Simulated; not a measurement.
# TaLu3Pd3, PBE: a self-consistent calculation at fixed positions

Program: an electronic-structure code (development build), plane waves with its own PAW datasets. The cell is a stack of two films. It was generated, and needn't be a real material.

## Input

Lengths are in Å, energies in eV and positions fractional. Keys for the starting density, mixing and convergence are left out.

```yaml
crystal:
  lattice:
    - [3.173061, -0.008807, -0.005659]
    - [-0.483925, 3.019424, 0.084021]
    - [-0.027557, 0.415737, 15.355808]
  atoms:
    - { symbol: Ta, position: [0.207769, 0.062642, 0.06703] }
    - { symbol: Lu, position: [0.500138, 0.928018, 0.340466] }
    - { symbol: Lu, position: [0.507682, 0.933298, 0.631435] }
    - { symbol: Lu, position: [0.576437, 0.004354, 0.898494] }
    - { symbol: Pd, position: [0.991505, 0.371595, 0.199643] }
    - { symbol: Pd, position: [0.014991, 0.461134, 0.481598] }
    - { symbol: Pd, position: [0.062898, 0.400212, 0.743809] }
kpoints:
  mp_grid: { grid: [6, 6, 2], shift: [0.5, 0.0, 0.5] }
magnetization:
  spin_polarized: false
scf:
  occupations: { method: fermi_dirac }
  lower_state_search: "off"
hamiltonian:
  pseudopotentials: { kind: paw }
  xc: pbe
basis:
  ecutwfc: 420
```

## Result

- Free energy: -75049.4215 eV per cell, -10721.3459 eV per atom (its zero depends on the PAW datasets)
- Energy extrapolated to zero smearing: -75049.3171 eV per cell
- Valence electrons: 142
- k-points at the start of the run: 36
- Spin: not polarised

Electrons near each atom are the smooth valence density's integral over a sphere (radii in Å: Ta 1.40, Lu 1.40, Pd 1.40). The spheres may overlap, only waves up to 11 Å⁻¹ are summed, and the values aren't ionic charges.

| Atom | Electrons |
|---|---|
| Ta 1 | 11.07 |
| Lu 2 | 22.95 |
| Lu 3 | 23.09 |
| Lu 4 | 22.99 |
| Pd 5 | 17.36 |
| Pd 6 | 17.19 |
| Pd 7 | 17.40 |

Long-wave Fourier components of the smooth valence density, as its integral over the cell times exp(-iG·r), in electrons:

| h k l | d, Å | Re | Im |
|---|---|---|---|
| 0 0 1 | 15.338 | -11.4 | 5.64 |
| 0 0 2 | 7.669 | -11.1 | 4.18 |
| 0 0 3 | 5.113 | 8.90 | 9.45 |
| 0 0 4 | 3.835 | -18.8 | 12.2 |
| 1 0 0 | 3.132 | -13.8 | -2.77 |
| 1 0 1 | 3.071 | -1.10 | -8.20 |
| 0 0 5 | 3.068 | -16.7 | 0.79 |
| 1 0 -1 | 3.065 | 4.82 | 11.2 |
| 0 1 0 | 3.015 | 25.5 | -6.62 |
| 0 1 1 | 2.989 | 8.34 | -5.13 |
| 0 1 -1 | 2.928 | 10.2 | -16.6 |
| 1 0 2 | 2.905 | -14.2 | -17.9 |
| 1 0 -2 | 2.894 | 7.43 | 19.9 |
| 0 1 2 | 2.859 | -0.08 | 18.1 |

This state isn't known to be the ground state.
